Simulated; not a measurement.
# Tb2Ru4Zn4, r2SCAN: a self-consistent calculation at fixed positions

Program: an electronic-structure code (development build), plane waves with its own PAW datasets. The cell is a known structure type with other elements put in, at an estimated volume. It was generated, and needn't be a real material.

## Input

Lengths are in Å, energies in eV and positions fractional. Keys for the starting density, mixing and convergence are left out.

```yaml
crystal:
  lattice:
    - [4.696573, 2.936408, 0.0]
    - [4.696573, -2.936408, 0.0]
    - [-0.064495, -2.936408, -6.169345]
  atoms:
    - { symbol: Tb, position: [0.838, 0.912, 0.75] }
    - { symbol: Tb, position: [0.162, 0.088, 0.25] }
    - { symbol: Ru, position: [0.544, 0.513, 0.801] }
    - { symbol: Ru, position: [0.186, 0.257, 0.699] }
    - { symbol: Ru, position: [0.456, 0.487, 0.199] }
    - { symbol: Ru, position: [0.814, 0.743, 0.301] }
    - { symbol: Zn, position: [0.475, 0.845, 0.978] }
    - { symbol: Zn, position: [0.677, 0.503, 0.522] }
    - { symbol: Zn, position: [0.525, 0.155, 0.022] }
    - { symbol: Zn, position: [0.323, 0.497, 0.478] }
kpoints:
  mp_grid: { grid: [4, 4, 3], shift: [0.0, 0.0, 0.0] }
magnetization:
  spin_polarized: false
scf:
  occupations: { method: tetrahedron }
hamiltonian:
  pseudopotentials: { kind: paw }
  xc: r2scan
basis:
  ecutwfc: 500
```

## Result

- Free energy: -56759.0874 eV per cell, -5675.9087 eV per atom (its zero depends on the PAW datasets)
- Valence electrons: 150
- k-points at the start of the run: 26
- Spin: not polarised

Electrons near each atom are the smooth valence density's integral over a sphere (radii in Å: Tb 1.40, Ru 1.40, Zn 1.40). The spheres may overlap, only waves up to 11 Å⁻¹ are summed, and the values aren't ionic charges.

| Atom | Electrons |
|---|---|
| Tb 1 | 16.71 |
| Tb 2 | 16.71 |
| Ru 3 | 15.48 |
| Ru 4 | 15.48 |
| Ru 5 | 15.48 |
| Ru 6 | 15.48 |
| Zn 7 | 12.87 |
| Zn 8 | 12.87 |
| Zn 9 | 12.87 |
| Zn 10 | 12.87 |

Long-wave Fourier components of the smooth valence density, as its integral over the cell times exp(-iG·r), in electrons:

| h k l | d, Å | Re | Im |
|---|---|---|---|
| 0 1 0 | 4.627 | -10.3 | 0.00 |
| 1 0 -1 | 4.627 | -10.3 | 0.00 |
| 0 1 1 | 4.609 | 28.1 | 0.00 |
| 1 0 0 | 4.609 | -28.1 | 0.00 |
| 1 1 -1 | 3.756 | 4.47 | 0.00 |
| 1 1 1 | 3.718 | -9.07 | 0.00 |
| 1 0 -2 | 3.180 | -17.7 | 0.00 |
| 0 1 -1 | 3.180 | 17.7 | 0.00 |
| 0 1 2 | 3.163 | -27.7 | 0.00 |
| 1 0 1 | 3.163 | -27.7 | 0.00 |
| 0 0 2 | 3.085 | -22.6 | 0.00 |
| 1 -1 -1 | 2.936 | -4.46 | 0.00 |
| 2 1 -1 | 2.701 | 30.8 | 0.00 |
| 1 2 0 | 2.701 | -30.8 | 0.00 |

This state isn't known to be the ground state.
